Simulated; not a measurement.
# Nb3Ge6, a composed functional: a self-consistent calculation at fixed positions

Program: an electronic-structure code (development build), plane waves with its own PAW datasets. The cell is strained, with displaced atoms. It was generated, and needn't be a real material.

## Input

Lengths are in Å, energies in eV and positions fractional. Keys for the starting density, mixing and convergence are left out.

```yaml
crystal:
  lattice:
    - [2.442652, 4.1418, 0.126442]
    - [-2.55578, 4.207114, -0.078949]
    - [0.280457, 0.037442, 6.859274]
  atoms:
    - { symbol: Nb, position: [0.499743, 0.483257, 0.512642] }
    - { symbol: Nb, position: [0.4806, 0.004148, 0.816323] }
    - { symbol: Nb, position: [0.015117, 0.478072, 0.167148] }
    - { symbol: Ge, position: [0.187768, 0.177389, 0.513415] }
    - { symbol: Ge, position: [0.842469, 0.317989, 0.85398] }
    - { symbol: Ge, position: [0.691637, 0.180263, 0.16835] }
    - { symbol: Ge, position: [0.849487, 0.795324, 0.490714] }
    - { symbol: Ge, position: [0.18707, 0.653646, 0.831828] }
    - { symbol: Ge, position: [0.340206, 0.833805, 0.180998] }
kpoints:
  mp_grid: { grid: [4, 4, 3], shift: [0.0, 0.0, 0.0] }
magnetization:
  spin_polarized: false
scf:
  occupations: { method: fermi_dirac }
  lower_state_search: "off"
hamiltonian:
  pseudopotentials: { kind: paw }
  xc: { exchange: slater, correlation: lda }
basis:
  ecutwfc: 420
```

## Result

- Free energy: -38624.7440 eV per cell, -4291.6382 eV per atom (its zero depends on the PAW datasets)
- Energy extrapolated to zero smearing: -38624.6764 eV per cell
- Valence electrons: 123
- k-points at the start of the run: 26
- Spin: not polarised

Electrons near each atom are the smooth valence density's integral over a sphere (radii in Å: Nb 1.40, Ge 1.40). The spheres may overlap, only waves up to 11 Å⁻¹ are summed, and the values aren't ionic charges.

| Atom | Electrons |
|---|---|
| Nb 1 | 11.55 |
| Nb 2 | 11.50 |
| Nb 3 | 11.59 |
| Ge 4 | 13.31 |
| Ge 5 | 13.26 |
| Ge 6 | 13.21 |
| Ge 7 | 13.24 |
| Ge 8 | 13.24 |
| Ge 9 | 13.12 |

Long-wave Fourier components of the smooth valence density, as the integral over the cell of the density times exp(-iG·r), in electrons:

| h k l | d, Å | Re | Im |
|---|---|---|---|
| 0 0 1 | 6.842 | -0.88 | 0.32 |
| 0 1 0 | 4.332 | -1.56 | -3.29 |
| 1 0 0 | 4.229 | 2.30 | -3.29 |
| 1 1 0 | 4.173 | 1.66 | -1.77 |
| 0 1 -1 | 3.772 | -2.10 | 0.32 |
| 1 0 1 | 3.726 | 3.76 | 3.50 |
| 1 1 1 | 3.583 | 9.05 | -4.34 |
| 0 1 1 | 3.557 | -0.82 | -6.47 |
| 1 1 -1 | 3.543 | 11.1 | -1.82 |
| 1 0 -1 | 3.481 | -3.72 | 0.29 |
| 0 0 2 | 3.421 | -1.13 | -0.65 |
| 0 1 -2 | 2.773 | 0.68 | 2.60 |
| 1 0 2 | 2.764 | 4.55 | 8.54 |
| 1 1 2 | 2.662 | -9.78 | 1.91 |

This state isn't known to be the ground state.
